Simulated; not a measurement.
# SbRh3, a composed functional: a self-consistent calculation at fixed positions

Program: an electronic-structure code (development build), plane waves with its own PAW datasets. The cell is a known structure type with other elements put in, at an estimated volume. It was generated, and needn't be a real material.

## Input

Lengths are in Å, energies in eV and positions fractional. Keys for the starting density, mixing and convergence are left out.

```yaml
crystal:
  lattice:
    - [2.72843786, 0.0, 0.0]
    - [0.0, 4.76792294, 0.0]
    - [0.0, 0.0, 4.39835203]
  atoms:
    - { symbol: Sb, position: [0.0, 0.0, 0.0] }
    - { symbol: Rh, position: [0.5, 0.5, 0.0] }
    - { symbol: Rh, position: [0.0, 0.65, 0.5] }
    - { symbol: Rh, position: [0.5, 0.17, 0.5] }
kpoints:
  mp_grid: { grid: [7, 4, 4], shift: [0.5, 0.0, 0.5] }
magnetization:
  spin_polarized: false
scf:
  occupations: { method: cold, width: 0.0264 }
  lower_state_search: "off"
hamiltonian:
  pseudopotentials: { kind: paw }
  xc:
    exchange: { pbe: { weight: 1.0, kappa: 0.904, mu: 0.1553 } }
    correlation: { pbe: { weight: 1.0, beta: 0.072 } }
basis:
  ecutwfc: 420
```

## Result

- Free energy: -25488.6660 eV per cell, -6372.1665 eV per atom (its zero depends on the PAW datasets)
- Energy extrapolated to zero smearing: -25488.6660 eV per cell
- Valence electrons: 66
- k-points at the start of the run: 24
- Spin: not polarised

Electrons near each atom are the smooth valence density's integral over a sphere (radii in Å: Sb 1.40, Rh 1.40). The spheres may overlap, only waves up to 11 Å⁻¹ are summed, and the values aren't ionic charges.

| Atom | Electrons |
|---|---|
| Sb 1 | 13.51 |
| Rh 2 | 16.56 |
| Rh 3 | 16.46 |
| Rh 4 | 16.56 |

Long-wave Fourier components of the smooth valence density, as its integral over the cell times exp(-iG·r), in electrons:

| h k l | d, Å | Re | Im |
|---|---|---|---|
| 0 1 0 | 4.768 | -3.73 | -0.94 |
| 0 0 1 | 4.398 | -2.23 | 0.00 |
| 0 1 1 | 3.233 | -0.80 | 0.77 |
| 0 1 -1 | 3.233 | -0.80 | 0.77 |
| 1 0 0 | 2.728 | -1.73 | 0.00 |
| 0 2 0 | 2.384 | 8.37 | -15.2 |
| 1 1 0 | 2.368 | 6.50 | 14.1 |
| 1 -1 0 | 2.368 | 6.50 | -14.1 |
| 1 0 1 | 2.319 | -1.26 | 0.00 |
| 1 0 -1 | 2.319 | -1.26 | 0.00 |
| 0 0 2 | 2.199 | 29.3 | 0.00 |
| 0 2 1 | 2.096 | 19.3 | 12.8 |
| 0 2 -1 | 2.096 | 19.3 | 12.8 |
| 1 1 1 | 2.085 | 20.8 | -11.9 |

This state isn't known to be the ground state.
